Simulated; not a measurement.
# Mo2Cu2O8, PBE +U: a self-consistent calculation at fixed positions

Program: an electronic-structure code (development build), plane waves with its own PAW datasets. The cell is a known structure type with other elements put in, at an estimated volume. It was generated, and needn't be a real material.

## Input

Lengths are in Å, energies in eV and positions fractional. Keys for the starting density, mixing and convergence are left out.

```yaml
crystal:
  lattice:
    - [4.73556433, 0.0, 0.0]
    - [0.0, 5.7786526, 0.0]
    - [-0.04542704, 0.0, 4.99562505]
  atoms:
    - { symbol: Mo, position: [0.0, 0.185, 0.25] }
    - { symbol: Mo, position: [0.0, 0.815, 0.75] }
    - { symbol: Cu, position: [0.5, 0.67338, 0.25] }
    - { symbol: Cu, position: [0.5, 0.32662, 0.75] }
    - { symbol: O, position: [0.2179, 0.8928, 0.0646] }
    - { symbol: O, position: [0.7821, 0.8928, 0.4354] }
    - { symbol: O, position: [0.7821, 0.1072, 0.9354] }
    - { symbol: O, position: [0.2179, 0.1072, 0.5646] }
    - { symbol: O, position: [0.2551, 0.3772, 0.1021] }
    - { symbol: O, position: [0.7449, 0.3772, 0.3979] }
    - { symbol: O, position: [0.7449, 0.6228, 0.8979] }
    - { symbol: O, position: [0.2551, 0.6228, 0.6021] }
kpoints:
  mp_grid: { grid: [4, 3, 4], shift: [0.5, 0.5, 0.0] }
magnetization:
  spin_polarized: true
scf:
  occupations: { method: fermi_dirac, width: 0.043 }
hamiltonian:
  pseudopotentials: { kind: paw }
  xc: pbe
  hubbard:
    projectors: all-electron-ortho-atomic
    sites: [{ species: Cu, l: d, u: 6.65, j: 0.6 }]
total_charge: -2
basis:
  ecutwfc: 420
```

## Result

- Free energy: -27678.2354 eV per cell, -2306.5196 eV per atom (its zero depends on the PAW datasets)
- Energy extrapolated to zero smearing: -27678.2354 eV per cell
- Valence electrons: 116
- k-points at the start of the run: 16
- Spin: collinear, with every site's spin moment under 0.01 μB

Electrons near each atom are the smooth valence density's integral over a sphere (radii in Å: Mo 1.40, Cu 1.40, O 0.95). The spheres may overlap, only waves up to 11 Å⁻¹ are summed, and the values aren't ionic charges.

| Atom | Electrons |
|---|---|
| Mo 1 | 13.87 |
| Mo 2 | 13.87 |
| Cu 3 | 18.79 |
| Cu 4 | 18.79 |
| O 5 | 5.76 |
| O 6 | 5.76 |
| O 7 | 5.76 |
| O 8 | 5.76 |
| O 9 | 5.75 |
| O 10 | 5.75 |
| O 11 | 5.75 |
| O 12 | 5.75 |

Long-wave Fourier components of the smooth valence density, as its integral over the cell times exp(-iG·r), in electrons:

| h k l | d, Å | Re | Im |
|---|---|---|---|
| 0 1 0 | 5.779 | -5.60 | 0.00 |
| 1 0 0 | 4.735 | -9.14 | 0.00 |
| 0 1 1 | 3.779 | 8.02 | 0.00 |
| 0 1 -1 | 3.779 | -8.02 | 0.00 |
| 1 1 0 | 3.663 | 25.2 | 0.00 |
| 1 -1 0 | 3.663 | 25.2 | 0.00 |
| 1 1 -1 | 2.964 | 38.4 | 0.00 |
| 1 -1 -1 | 2.964 | -38.4 | 0.00 |
| 1 1 1 | 2.944 | -38.1 | 0.00 |
| 1 -1 1 | 2.944 | 38.1 | 0.00 |
| 0 2 0 | 2.889 | -22.1 | 0.00 |
| 0 2 1 | 2.501 | -15.6 | 0.00 |
| 0 2 -1 | 2.501 | 15.6 | 0.00 |
| 0 0 2 | 2.498 | -23.8 | 0.00 |

This state isn't known to be the ground state.
